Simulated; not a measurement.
# In2HgS4, LDA with spin-orbit coupling: a self-consistent calculation at fixed positions

Program: an electronic-structure code (development build), plane waves with its own PAW datasets. The cell is a known structure type with other elements put in, at an estimated volume. It was generated, and needn't be a real material.

## Input

Lengths are in Å, energies in eV and positions fractional. Keys for the starting density, mixing and convergence are left out.

```yaml
crystal:
  lattice:
    - [0.0, 5.805951, 0.0]
    - [5.805951, 0.0, 0.0]
    - [2.902975, 2.902975, -5.42721]
  atoms:
    - { symbol: In, position: [0.5, 0.5, 0.0] }
    - { symbol: Hg, position: [0.0, 0.0, 0.0] }
    - { symbol: In, position: [0.75, 0.25, 0.5] }
    - { symbol: S, position: [0.397, 0.417, 0.726] }
    - { symbol: S, position: [0.583, 0.123, 0.274] }
    - { symbol: S, position: [0.877, 0.857, 0.726] }
    - { symbol: S, position: [0.143, 0.603, 0.274] }
kpoints:
  mp_grid: { grid: [4, 4, 4], shift: [0.0, 0.0, 0.0] }
magnetization:
  noncollinear: true
  spin_orbit: true
scf:
  occupations: { method: cold, width: 0.1406 }
hamiltonian:
  pseudopotentials: { kind: paw_fr }
  xc: lda
basis:
  ecutwfc: 420
```

## Result

- Free energy: -27960.4079 eV per cell, -3994.3440 eV per atom (its zero depends on the PAW datasets)
- Energy extrapolated to zero smearing: -27960.4079 eV per cell
- Valence electrons: 70
- k-points at the start of the run: 14
- Spin: spinor wavefunctions, with every site's spin moment under 0.01 μB

Electrons near each atom are the smooth valence density's integral over a sphere (radii in Å: In 1.40, Hg 1.40, S 1.32). The spheres may overlap, only waves up to 11 Å⁻¹ are summed, and the values aren't ionic charges.

| Atom | Electrons |
|---|---|
| In 1 | 11.72 |
| Hg 2 | 18.48 |
| In 3 | 11.59 |
| S 4 | 5.27 |
| S 5 | 5.27 |
| S 6 | 5.27 |
| S 7 | 5.27 |

Long-wave Fourier components of the smooth valence density, as the integral over the cell of the density times exp(-iG·r), in electrons:

| h k l | d, Å | Re | Im |
|---|---|---|---|
| 0 0 1 | 5.427 | 14.2 | 0.00 |
| 0 1 0 | 5.120 | 4.85 | -9.45 |
| 1 0 0 | 5.120 | 4.85 | 9.45 |
| 0 1 1 | 5.120 | 4.85 | 9.45 |
| 1 0 1 | 5.120 | 4.85 | -9.45 |
| 1 1 1 | 4.105 | 15.4 | 0.00 |
| 1 -1 0 | 4.105 | 15.4 | 0.00 |
| 1 1 0 | 3.274 | 29.5 | 11.7 |
| 1 1 2 | 3.274 | 29.5 | -11.7 |
| 1 -1 1 | 3.274 | 29.5 | 11.7 |
| 1 -1 -1 | 3.274 | 29.5 | -11.7 |
| 0 1 2 | 3.071 | 6.21 | -7.90 |
| 0 1 -1 | 3.071 | 6.21 | 7.90 |
| 1 0 2 | 3.071 | 6.21 | 7.90 |

This state isn't known to be the ground state.
